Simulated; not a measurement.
# TbB2Ru3, PBE: a self-consistent calculation at fixed positions

Program: an electronic-structure code (development build), plane waves with its own PAW datasets. The cell is a known structure type with other elements put in, then strained and with its atoms displaced. It was generated, and needn't be a real material.

## Input

Lengths are in Å, energies in eV and positions fractional. Keys for the starting density, mixing and convergence are left out.

```yaml
crystal:
  lattice:
    - [2.621385, 4.655342, -0.047967]
    - [-2.726771, 4.716186, -0.029402]
    - [-0.010247, -0.024656, 3.086321]
  atoms:
    - { symbol: Tb, position: [0.003757, 0.013546, 0.988436] }
    - { symbol: B, position: [0.326004, 0.335464, 0.004341] }
    - { symbol: B, position: [0.672175, 0.691198, 0.955511] }
    - { symbol: Ru, position: [0.493974, 0.492698, 0.519352] }
    - { symbol: Ru, position: [0.520307, 0.012363, 0.473847] }
    - { symbol: Ru, position: [0.018581, 0.504963, 0.493036] }
kpoints:
  mp_grid: { grid: [4, 4, 6], shift: [0.5, 0.5, 0.5] }
magnetization:
  spin_polarized: false
scf:
  occupations: { method: fermi_dirac, width: 0.0186 }
  lower_state_search: "off"
hamiltonian:
  pseudopotentials: { kind: paw }
  xc: pbe
basis:
  ecutwfc: 420
```

## Result

- Free energy: -27888.0833 eV per cell, -4648.0139 eV per atom (its zero depends on the PAW datasets)
- Energy extrapolated to zero smearing: -27888.0607 eV per cell
- Valence electrons: 73
- k-points at the start of the run: 48
- Spin: not polarised

Electrons near each atom are the smooth valence density's integral over a sphere (radii in Å: Tb 1.40, B 1.15, Ru 1.40). The spheres may overlap, only waves up to 11 Å⁻¹ are summed, and the values aren't ionic charges.

| Atom | Electrons |
|---|---|
| Tb 1 | 17.01 |
| B 2 | 3.37 |
| B 3 | 3.06 |
| Ru 4 | 15.53 |
| Ru 5 | 15.66 |
| Ru 6 | 15.68 |

Long-wave Fourier components of the smooth valence density, as its integral over the cell times exp(-iG·r), in electrons:

| h k l | d, Å | Re | Im |
|---|---|---|---|
| 0 1 0 | 4.690 | 0.28 | -2.33 |
| 1 1 0 | 4.684 | -0.04 | 4.18 |
| 1 0 0 | 4.599 | 0.26 | -0.72 |
| 0 0 1 | 3.086 | -14.8 | 0.40 |
| 1 2 0 | 2.724 | 4.16 | -2.70 |
| 1 -1 0 | 2.674 | 4.08 | 1.98 |
| 2 1 0 | 2.670 | 3.82 | -3.12 |
| 1 1 -1 | 2.597 | 16.4 | -7.85 |
| 0 1 -1 | 2.580 | 17.9 | 1.28 |
| 1 0 -1 | 2.579 | 17.4 | -0.65 |
| 0 1 1 | 2.576 | 17.2 | -1.45 |
| 1 1 1 | 2.558 | 17.3 | -1.28 |
| 1 0 1 | 2.546 | 17.0 | 0.53 |
| 0 2 0 | 2.345 | 29.9 | -2.25 |

This state isn't known to be the ground state.
